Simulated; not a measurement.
# W3Ge3Er3, PBEsol +U: a self-consistent calculation at fixed positions

Program: an electronic-structure code (development build), plane waves with its own PAW datasets. The cell is a known structure type with other elements put in, then strained and with its atoms displaced. It was generated, and needn't be a real material.

## Input

Lengths are in Å, energies in eV and positions fractional. Keys for the starting density, mixing and convergence are left out.

```yaml
crystal:
  lattice:
    - [3.389083, 5.822717, 0.075209]
    - [-3.282032, 5.760911, 0.078298]
    - [-0.001822, 0.052268, 4.027541]
  atoms:
    - { symbol: W, position: [0.255967, 0.755547, 0.50713] }
    - { symbol: W, position: [0.754475, 0.003698, 0.514986] }
    - { symbol: W, position: [0.004571, 0.239047, 0.506884] }
    - { symbol: Ge, position: [0.012062, 0.990109, 0.002863] }
    - { symbol: Ge, position: [0.315504, 0.351306, 0.500942] }
    - { symbol: Ge, position: [0.666998, 0.660485, 0.496952] }
    - { symbol: Er, position: [0.573701, 0.427172, 0.016248] }
    - { symbol: Er, position: [0.422392, 0.99071, 0.995636] }
    - { symbol: Er, position: [0.994126, 0.585855, 0.999643] }
kpoints:
  mp_grid: { grid: [3, 3, 5], shift: [0.0, 0.5, 0.5] }
magnetization:
  spin_polarized: false
scf:
  occupations: { method: fermi_dirac }
hamiltonian:
  pseudopotentials: { kind: paw }
  xc: pbesol
  hubbard:
    projectors: all-electron-ortho-atomic
    sites: [{ species: Er, l: f, u_eff: 3.64 }]
basis:
  ecutwfc: 420
```

## Result

- Free energy: -79441.5137 eV per cell, -8826.8349 eV per atom (its zero depends on the PAW datasets)
- Energy extrapolated to zero smearing: -79441.3743 eV per cell
- Valence electrons: 150
- k-points at the start of the run: 23
- Spin: not polarised

Electrons near each atom are the smooth valence density's integral over a sphere (radii in Å: W 1.40, Ge 1.40, Er 1.40). The spheres may overlap, only waves up to 11 Å⁻¹ are summed, and the values aren't ionic charges.

| Atom | Electrons |
|---|---|
| W 1 | 12.70 |
| W 2 | 12.50 |
| W 3 | 12.63 |
| Ge 4 | 13.67 |
| Ge 5 | 13.52 |
| Ge 6 | 13.59 |
| Er 7 | 20.32 |
| Er 8 | 20.31 |
| Er 9 | 20.34 |

Eigenvalues of the Hubbard occupation matrices (for one spin):

- Er 7 4f: 0.01 0.94 0.95 0.97 0.97 0.99 0.99
- Er 8 4f: 0.01 0.94 0.95 0.97 0.97 0.98 0.99
- Er 9 4f: 0.01 0.94 0.95 0.97 0.97 0.98 0.99

Long-wave Fourier components of the smooth valence density, as its integral over the cell times exp(-iG·r), in electrons:

| h k l | d, Å | Re | Im |
|---|---|---|---|
| 1 0 0 | 5.827 | -2.32 | -1.62 |
| 1 1 0 | 5.790 | -1.09 | -2.07 |
| 0 1 0 | 5.734 | -3.47 | 3.58 |
| 0 0 1 | 4.027 | 11.2 | 0.17 |
| 2 1 0 | 3.368 | 1.81 | 12.4 |
| 1 1 1 | 3.347 | -0.63 | -1.67 |
| 1 -1 0 | 3.335 | 5.29 | -10.6 |
| 1 0 1 | 3.331 | 0.05 | 1.57 |
| 0 1 1 | 3.317 | 0.65 | 4.95 |
| 1 2 0 | 3.314 | 5.07 | -13.6 |
| 1 0 -1 | 3.294 | -1.37 | -1.12 |
| 0 1 -1 | 3.274 | 1.72 | -0.08 |
| 1 1 -1 | 3.266 | 0.32 | 1.68 |
| 2 0 0 | 2.913 | 21.9 | -0.70 |

This state isn't known to be the ground state.
